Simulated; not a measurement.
# Nb2Ir2, PBE: a self-consistent calculation at fixed positions

Program: an electronic-structure code (development build), plane waves with its own PAW datasets. The cell is a known structure type with other elements put in, then strained and with its atoms displaced. It was generated, and needn't be a real material.

## Input

Lengths are in Å, energies in eV and positions fractional. Keys for the starting density, mixing and convergence are left out.

```yaml
crystal:
  lattice:
    - [3.50922, 0.087266, -0.005061]
    - [-1.679036, 3.003409, 0.042368]
    - [-0.007054, 0.064122, 4.850397]
  atoms:
    - { symbol: Nb, position: [0.34469, 0.66552, 0.250218] }
    - { symbol: Nb, position: [0.662524, 0.315711, 0.745133] }
    - { symbol: Ir, position: [0.988902, 0.985059, 0.004092] }
    - { symbol: Ir, position: [0.994244, 0.988301, 0.494541] }
kpoints:
  mp_grid: { grid: [6, 6, 4], shift: [0.0, 0.0, 0.5] }
magnetization:
  spin_polarized: false
scf:
  occupations: { method: fermi_dirac, width: 0.0105 }
  lower_state_search: "off"
hamiltonian:
  pseudopotentials: { kind: paw }
  xc: pbe
basis:
  ecutwfc: 420
```

## Result

- Free energy: -32967.6301 eV per cell, -8241.9075 eV per atom (its zero depends on the PAW datasets)
- Energy extrapolated to zero smearing: -32967.6297 eV per cell
- Valence electrons: 60
- k-points at the start of the run: 72
- Spin: not polarised

Electrons near each atom are the smooth valence density's integral over a sphere (radii in Å: Nb 1.40, Ir 1.40). The spheres may overlap, only waves up to 11 Å⁻¹ are summed, and the values aren't ionic charges.

| Atom | Electrons |
|---|---|
| Nb 1 | 12.85 |
| Nb 2 | 12.73 |
| Ir 3 | 17.55 |
| Ir 4 | 17.60 |

Long-wave Fourier components of the smooth valence density, as its integral over the cell times exp(-iG·r), in electrons:

| h k l | d, Å | Re | Im |
|---|---|---|---|
| 0 0 1 | 4.849 | -0.31 | -0.83 |
| 1 0 0 | 3.106 | 12.9 | 1.27 |
| 0 1 0 | 3.043 | 13.9 | 1.33 |
| 1 -1 0 | 2.975 | 13.0 | -0.03 |
| 1 0 1 | 2.627 | -9.72 | -0.14 |
| 0 1 1 | 2.609 | 10.4 | 0.42 |
| 1 0 -1 | 2.603 | 9.76 | 0.43 |
| 1 -1 -1 | 2.554 | -9.56 | 1.54 |
| 0 1 -1 | 2.548 | -9.94 | 0.23 |
| 1 -1 1 | 2.518 | 9.57 | -1.03 |
| 0 0 2 | 2.425 | 5.22 | -0.17 |
| 0 1 2 | 1.921 | 13.4 | 1.22 |
| 1 0 2 | 1.921 | 14.4 | 0.68 |
| 1 0 -2 | 1.902 | 13.7 | 0.28 |

This state isn't known to be the ground state.
